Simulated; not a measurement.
# Zr2Be4, a composed functional: a self-consistent calculation at fixed positions

Program: an electronic-structure code (development build), plane waves with its own PAW datasets. The cell is a known structure type with other elements put in, at an estimated volume. It was generated, and needn't be a real material.

## Input

Lengths are in Å, energies in eV and positions fractional. Keys for the starting density, mixing and convergence are left out.

```yaml
crystal:
  lattice:
    - [0.0, 3.393884, 3.393884]
    - [3.393884, 0.0, 3.393884]
    - [3.393884, 3.393884, 0.0]
  atoms:
    - { symbol: Zr, position: [0.0, 0.0, 0.0] }
    - { symbol: Zr, position: [0.25, 0.25, 0.25] }
    - { symbol: Be, position: [0.625, 0.625, 0.625] }
    - { symbol: Be, position: [0.125, 0.625, 0.625] }
    - { symbol: Be, position: [0.625, 0.625, 0.125] }
    - { symbol: Be, position: [0.625, 0.125, 0.625] }
kpoints:
  mp_grid: { grid: [3, 3, 3], shift: [0, 0, 0] }
magnetization:
  spin_polarized: false
scf:
  occupations: { method: cold, width: 0.0649 }
hamiltonian:
  pseudopotentials: { kind: paw }
  xc:
    exchange: hjs_pbesol
    correlation: pbesol
    exx: { coeff: 0.173, omega: 0.217 }
basis:
  ecutwfc: 420
```

## Result

The hybrid ran on the mesh above. Its free energy and density were then corrected to a 5×5×5 mesh, by adding the change that a PBEsol run showed between the two meshes.

- Free energy: -8645.7304 eV per cell, -1440.9551 eV per atom (its zero depends on the PAW datasets)
- Valence electrons: 32
- k-points at the start of the run: 4
- Spin: not polarised

Electrons near each atom are the smooth valence density's integral over a sphere (radii in Å: Zr 1.40, Be 1.31). The spheres may overlap, only waves up to 11 Å⁻¹ are summed, and the values aren't ionic charges.

| Atom | Electrons |
|---|---|
| Zr 1 | 10.19 |
| Zr 2 | 10.19 |
| Be 3 | 2.02 |
| Be 4 | 2.02 |
| Be 5 | 2.02 |
| Be 6 | 2.02 |

Long-wave Fourier components of the smooth valence density, as the integral over the cell of the density times exp(-iG·r), in electrons:

| h k l | d, Å | Re | Im |
|---|---|---|---|
| 0 0 1 | 3.919 | 6.24 | -6.24 |
| 0 1 0 | 3.919 | 6.24 | -6.24 |
| 1 0 0 | 3.919 | 6.24 | -6.24 |
| 1 1 1 | 3.919 | 6.24 | 6.24 |
| 0 1 -1 | 2.400 | 8.59 | 0.00 |
| 1 0 -1 | 2.400 | 8.59 | 0.00 |
| 1 1 2 | 2.400 | 8.59 | 0.00 |
| 1 2 1 | 2.400 | 8.59 | 0.00 |
| 1 -1 0 | 2.400 | 8.59 | 0.00 |
| 2 1 1 | 2.400 | 8.59 | 0.00 |
| 0 1 2 | 2.047 | 3.43 | 3.43 |
| 0 2 1 | 2.047 | 3.43 | 3.43 |
| 1 0 2 | 2.047 | 3.43 | 3.43 |
| 1 1 -1 | 2.047 | 3.43 | -3.43 |

This state isn't known to be the ground state.
